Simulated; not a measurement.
# Sb4Cd2As4, PBE: a self-consistent calculation at fixed positions

Program: an electronic-structure code (development build), plane waves with its own PAW datasets. The cell is a known structure type with other elements put in, then strained and with its atoms displaced. It was generated, and needn't be a real material.

## Input

Lengths are in Å, energies in eV and positions fractional. Keys for the starting density, mixing and convergence are left out.

```yaml
crystal:
  lattice:
    - [4.43105, -0.024179, -0.048247]
    - [2.261758, -8.554794, -0.088202]
    - [0.07983, -0.05545, -7.307803]
  atoms:
    - { symbol: Sb, position: [0.292066, 0.408482, 0.439345] }
    - { symbol: Sb, position: [0.685266, 0.596823, 0.945869] }
    - { symbol: Sb, position: [0.476942, 0.056467, 0.776844] }
    - { symbol: Sb, position: [0.532357, 0.924139, 0.265383] }
    - { symbol: Cd, position: [0.08385, 0.790357, 0.600892] }
    - { symbol: Cd, position: [0.89807, 0.1976, 0.110074] }
    - { symbol: As, position: [0.024563, 0.883323, 0.994199] }
    - { symbol: As, position: [0.947881, 0.123535, 0.511175] }
    - { symbol: As, position: [0.310306, 0.359018, 0.997848] }
    - { symbol: As, position: [0.690979, 0.647706, 0.492819] }
kpoints:
  mp_grid: { grid: [4, 2, 3], shift: [0.0, 0.0, 0.5] }
magnetization:
  spin_polarized: false
scf:
  occupations: { method: fermi_dirac }
  lower_state_search: "off"
hamiltonian:
  pseudopotentials: { kind: paw }
  xc: pbe
basis:
  ecutwfc: 420
```

## Result

- Free energy: -61868.8960 eV per cell, -6186.8896 eV per atom (its zero depends on the PAW datasets)
- Energy extrapolated to zero smearing: -61868.8049 eV per cell
- Valence electrons: 160
- k-points at the start of the run: 14
- Spin: not polarised

Electrons near each atom are the smooth valence density's integral over a sphere (radii in Å: Sb 1.40, Cd 1.40, As 1.40). The spheres may overlap, only waves up to 11 Å⁻¹ are summed, and the values aren't ionic charges.

| Atom | Electrons |
|---|---|
| Sb 1 | 12.82 |
| Sb 2 | 12.82 |
| Sb 3 | 12.90 |
| Sb 4 | 12.89 |
| Cd 5 | 18.74 |
| Cd 6 | 18.70 |
| As 7 | 13.84 |
| As 8 | 13.77 |
| As 9 | 13.82 |
| As 10 | 13.91 |

Long-wave Fourier components of the smooth valence density, as its integral over the cell times exp(-iG·r), in electrons:

| h k l | d, Å | Re | Im |
|---|---|---|---|
| 0 1 0 | 8.542 | 16.3 | 2.24 |
| 0 0 1 | 7.306 | 0.52 | -0.45 |
| 0 1 1 | 5.593 | -12.9 | -16.2 |
| 0 1 -1 | 5.512 | 16.3 | -18.5 |
| 1 1 0 | 4.299 | 6.07 | 3.02 |
| 1 0 0 | 4.277 | 12.1 | 3.72 |
| 0 2 0 | 4.271 | -7.84 | -0.33 |
| 1 1 1 | 3.746 | -9.13 | -2.67 |
| 1 0 1 | 3.719 | 4.53 | 5.26 |
| 0 2 1 | 3.711 | 14.6 | 13.0 |
| 1 1 -1 | 3.666 | 11.2 | -2.61 |
| 1 0 -1 | 3.664 | -10.2 | 3.34 |
| 0 2 -1 | 3.663 | -7.44 | 10.3 |
| 0 0 2 | 3.653 | 47.7 | -9.90 |

This state isn't known to be the ground state.
